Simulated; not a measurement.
# Zn8Br16Mg, a composed functional: a self-consistent calculation at fixed positions

Program: an electronic-structure code (development build), plane waves with its own PAW datasets. The cell is a crystal's, with a point defect. It was generated, and needn't be a real material.

## Input

Lengths are in Å, energies in eV and positions fractional. Keys for the starting density, mixing and convergence are left out.

```yaml
crystal:
  lattice:
    - [1.972731, 5.614794, -6.206548]
    - [-3.95144, 6.752519, 0.011502]
    - [9.837115, 1.112049, 6.188325]
  atoms:
    - { symbol: Zn, position: [0.00652, 0.005396, 0.005798] }
    - { symbol: Zn, position: [0.995132, 0.502728, 0.002702] }
    - { symbol: Zn, position: [0.253025, 0.252933, 0.246808] }
    - { symbol: Zn, position: [0.25616, 0.762964, 0.253353] }
    - { symbol: Zn, position: [0.499714, 0.005129, 0.50632] }
    - { symbol: Zn, position: [0.494198, 0.509517, 0.498407] }
    - { symbol: Zn, position: [0.754282, 0.249352, 0.753095] }
    - { symbol: Zn, position: [0.747393, 0.744809, 0.753578] }
    - { symbol: Br, position: [0.989632, 0.386072, 0.748578] }
    - { symbol: Br, position: [0.000481, 0.882863, 0.75439] }
    - { symbol: Br, position: [0.246507, 0.123148, 0.998894] }
    - { symbol: Br, position: [0.238978, 0.61748, 0.003457] }
    - { symbol: Br, position: [0.499348, 0.380062, 0.259056] }
    - { symbol: Br, position: [0.505861, 0.876946, 0.236591] }
    - { symbol: Br, position: [0.746276, 0.130899, 0.511509] }
    - { symbol: Br, position: [0.745884, 0.627596, 0.498076] }
    - { symbol: Br, position: [0.996599, 0.12527, 0.256137] }
    - { symbol: Br, position: [0.99494, 0.633219, 0.249559] }
    - { symbol: Br, position: [0.255671, 0.374499, 0.497668] }
    - { symbol: Br, position: [0.25213, 0.877989, 0.503062] }
    - { symbol: Br, position: [0.497878, 0.133848, 0.753231] }
    - { symbol: Br, position: [0.504904, 0.611761, 0.754676] }
    - { symbol: Br, position: [0.759594, 0.362598, 0.99859] }
    - { symbol: Br, position: [0.751873, 0.863314, 0.004011] }
    - { symbol: Mg, position: [0.490041, 0.290939, 0.013158] }
kpoints:
  mp_grid: { grid: [3, 3, 2], shift: [0.0, 0.0, 0.5] }
magnetization:
  spin_polarized: false
scf:
  occupations: { method: fermi_dirac }
  lower_state_search: "off"
hamiltonian:
  pseudopotentials: { kind: paw }
  xc: { exchange: r2scan, correlation: pbesol }
total_charge: -1
basis:
  ecutwfc: 500
```

## Result

- Free energy: -73373.7535 eV per cell, -2934.9501 eV per atom (its zero depends on the PAW datasets)
- Energy extrapolated to zero smearing: -73373.6060 eV per cell
- Valence electrons: 219
- k-points at the start of the run: 9
- Spin: not polarised

Electrons near each atom are the smooth valence density's integral over a sphere (radii in Å: Zn 1.40, Br 1.40, Mg 1.40). The spheres may overlap, only waves up to 11 Å⁻¹ are summed, and the values aren't ionic charges.

| Atom | Electrons |
|---|---|
| Zn 1 | 10.98 |
| Zn 2 | 10.98 |
| Zn 3 | 10.86 |
| Zn 4 | 10.87 |
| Zn 5 | 10.85 |
| Zn 6 | 10.88 |
| Zn 7 | 10.90 |
| Zn 8 | 10.85 |
| Br 9 | 6.12 |
| Br 10 | 6.09 |
| Br 11 | 6.14 |
| Br 12 | 6.20 |
| Br 13 | 6.17 |
| Br 14 | 6.09 |
| Br 15 | 6.11 |
| Br 16 | 6.09 |
| Br 17 | 6.09 |
| Br 18 | 6.08 |
| Br 19 | 6.10 |
| Br 20 | 6.10 |
| Br 21 | 6.13 |
| Br 22 | 6.10 |
| Br 23 | 6.19 |
| Br 24 | 6.12 |
| Mg 25 | 8.83 |

Long-wave Fourier components of the smooth valence density, as its integral over the cell times exp(-iG·r), in electrons:

| h k l | d, Å | Re | Im |
|---|---|---|---|
| 0 0 1 | 10.963 | 10.3 | -0.83 |
| 1 0 0 | 7.690 | -9.06 | -0.07 |
| 0 1 -1 | 6.708 | -2.38 | -7.70 |
| 1 1 0 | 6.637 | 1.80 | 6.61 |
| 0 1 0 | 6.627 | -2.43 | -8.94 |
| 1 1 -1 | 6.610 | -0.70 | 7.34 |
| 1 0 1 | 6.389 | -8.13 | 0.72 |
| 1 0 -1 | 6.206 | 78.2 | -0.24 |
| 0 0 2 | 5.482 | 8.42 | -2.46 |
| 0 1 -2 | 5.109 | -0.92 | -5.54 |
| 1 1 1 | 5.053 | 0.66 | 7.40 |
| 1 1 -2 | 5.018 | -0.75 | 6.40 |
| 0 1 1 | 5.003 | -1.30 | -8.82 |
| 1 0 2 | 4.530 | -7.68 | -0.61 |

This state isn't known to be the ground state.
